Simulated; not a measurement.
# Sc4Co8, RPBE: a self-consistent calculation at fixed positions

Program: an electronic-structure code (development build), plane waves with its own PAW datasets. The cell is strained, with displaced atoms. It was generated, and needn't be a real material.

## Input

Lengths are in Å, energies in eV and positions fractional. Keys for the starting density, mixing and convergence are left out.

```yaml
crystal:
  lattice:
    - [-3.337772, 6.683499, 3.325112]
    - [3.346614, -0.002588, 3.33913]
    - [3.339032, 3.339882, 0.004995]
  atoms:
    - { symbol: Sc, position: [0.001053, 0.001312, 0.009371] }
    - { symbol: Sc, position: [0.511478, 0.52395, 0.990704] }
    - { symbol: Sc, position: [0.125811, 0.366919, 0.245023] }
    - { symbol: Sc, position: [0.623506, 0.872036, 0.26703] }
    - { symbol: Co, position: [0.302979, 0.945214, 0.611994] }
    - { symbol: Co, position: [0.820619, 0.411833, 0.634462] }
    - { symbol: Co, position: [0.070805, 0.697679, 0.617397] }
    - { symbol: Co, position: [0.570032, 0.182958, 0.618315] }
    - { symbol: Co, position: [0.319819, 0.946924, 0.126065] }
    - { symbol: Co, position: [0.813306, 0.431252, 0.130251] }
    - { symbol: Co, position: [0.313989, 0.453667, 0.6369] }
    - { symbol: Co, position: [0.81546, 0.957207, 0.62501] }
kpoints:
  mp_grid: { grid: [3, 5, 5], shift: [0.5, 0.5, 0.0] }
magnetization:
  spin_polarized: false
scf:
  occupations: { method: fermi_dirac }
  lower_state_search: "off"
hamiltonian:
  pseudopotentials: { kind: paw }
  xc: rpbe
basis:
  ecutwfc: 420
```

## Result

- Free energy: -49611.3325 eV per cell, -4134.2777 eV per atom (its zero depends on the PAW datasets)
- Energy extrapolated to zero smearing: -49611.1079 eV per cell
- Valence electrons: 180
- k-points at the start of the run: 38
- Spin: not polarised

Electrons near each atom are the smooth valence density's integral over a sphere (radii in Å: Sc 1.40, Co 1.39). The spheres may overlap, only waves up to 11 Å⁻¹ are summed, and the values aren't ionic charges.

| Atom | Electrons |
|---|---|
| Sc 1 | 9.88 |
| Sc 2 | 9.85 |
| Sc 3 | 9.91 |
| Sc 4 | 9.86 |
| Co 5 | 17.25 |
| Co 6 | 17.23 |
| Co 7 | 17.23 |
| Co 8 | 17.18 |
| Co 9 | 17.16 |
| Co 10 | 17.18 |
| Co 11 | 17.17 |
| Co 12 | 17.29 |

Long-wave Fourier components of the smooth valence density, as its integral over the cell times exp(-iG·r), in electrons:

| h k l | d, Å | Re | Im |
|---|---|---|---|
| 1 0 0 | 7.701 | 1.08 | 0.01 |
| 0 1 1 | 4.031 | -2.61 | -0.96 |
| 1 0 1 | 4.027 | -0.55 | 1.49 |
| 0 1 0 | 4.027 | 3.43 | -2.89 |
| 1 -1 0 | 3.861 | -27.7 | -19.7 |
| 1 1 1 | 3.857 | -30.5 | -19.8 |
| 2 0 0 | 3.851 | -25.0 | 22.6 |
| 0 0 1 | 3.850 | -25.7 | 23.6 |
| 2 0 1 | 3.341 | 2.10 | -0.23 |
| 1 -1 -1 | 3.341 | 7.51 | 0.48 |
| 1 1 0 | 3.333 | 5.67 | -2.29 |
| 2 -1 0 | 3.069 | -4.79 | -3.34 |
| 2 1 1 | 3.063 | 3.19 | 4.42 |
| 1 0 -1 | 3.057 | -0.69 | 0.03 |

This state isn't known to be the ground state.
